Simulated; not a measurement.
# Ta2Se4Sn2, PBE: a self-consistent calculation at fixed positions

Program: an electronic-structure code (development build), plane waves with its own PAW datasets. The cell is a known structure type with other elements put in, at an estimated volume. It was generated, and needn't be a real material.

## Input

Lengths are in Å, energies in eV and positions fractional. Keys for the starting density, mixing and convergence are left out.

```yaml
crystal:
  lattice:
    - [1.716183, 2.972512, 0.0]
    - [-1.716183, 2.972512, 0.0]
    - [0.0, 0.0, 18.102544]
  atoms:
    - { symbol: Ta, position: [0.3333, 0.3334, 0.25] }
    - { symbol: Ta, position: [0.6666, 0.6667, 0.75] }
    - { symbol: Se, position: [0.0, 0.0, 0.1606] }
    - { symbol: Se, position: [0.0, 0.0, 0.6606] }
    - { symbol: Se, position: [0.0, 0.0, 0.3394] }
    - { symbol: Se, position: [0.0, 0.0, 0.8394] }
    - { symbol: Sn, position: [0.0, 0.0, 0.0] }
    - { symbol: Sn, position: [0.0, 0.0, 0.5] }
kpoints:
  mp_grid: { grid: [6, 6, 1], shift: [0.0, 0.0, 0.5] }
magnetization:
  spin_polarized: false
scf:
  occupations: { method: fermi_dirac }
  lower_state_search: "off"
hamiltonian:
  pseudopotentials: { kind: paw }
  xc: pbe
basis:
  ecutwfc: 420
```

## Result

- Free energy: -53794.2507 eV per cell, -6724.2813 eV per atom (its zero depends on the PAW datasets)
- Energy extrapolated to zero smearing: -53794.1846 eV per cell
- Valence electrons: 118
- k-points at the start of the run: 13
- Spin: not polarised

Electrons near each atom are the smooth valence density's integral over a sphere (radii in Å: Ta 1.40, Se 1.40, Sn 1.40). The spheres may overlap, only waves up to 11 Å⁻¹ are summed, and the values aren't ionic charges.

| Atom | Electrons |
|---|---|
| Ta 1 | 11.41 |
| Ta 2 | 11.41 |
| Se 3 | 15.26 |
| Se 4 | 15.26 |
| Se 5 | 15.26 |
| Se 6 | 15.26 |
| Sn 7 | 12.05 |
| Sn 8 | 12.05 |

Long-wave Fourier components of the smooth valence density, as the integral over the cell of the density times exp(-iG·r), in electrons:

| h k l | d, Å | Re | Im |
|---|---|---|---|
| 0 0 2 | 9.051 | -24.2 | 0.00 |
| 0 0 4 | 4.526 | 6.78 | 0.00 |
| 0 0 6 | 3.017 | 46.0 | 0.00 |
| 0 1 0 | 2.973 | 52.8 | 0.00 |
| 1 0 0 | 2.973 | 52.8 | 0.00 |
| 1 1 0 | 2.973 | 52.8 | 0.00 |
| 0 1 1 | 2.933 | -11.1 | 0.00 |
| 0 1 -1 | 2.933 | 11.1 | 0.00 |
| 1 0 1 | 2.933 | -11.1 | 0.00 |
| 1 0 -1 | 2.933 | 11.1 | 0.00 |
| 1 1 1 | 2.933 | 11.1 | 0.00 |
| 1 1 -1 | 2.933 | -11.1 | 0.00 |
| 0 1 2 | 2.824 | 3.32 | 0.00 |
| 0 1 -2 | 2.824 | 3.32 | 0.00 |

This state isn't known to be the ground state.
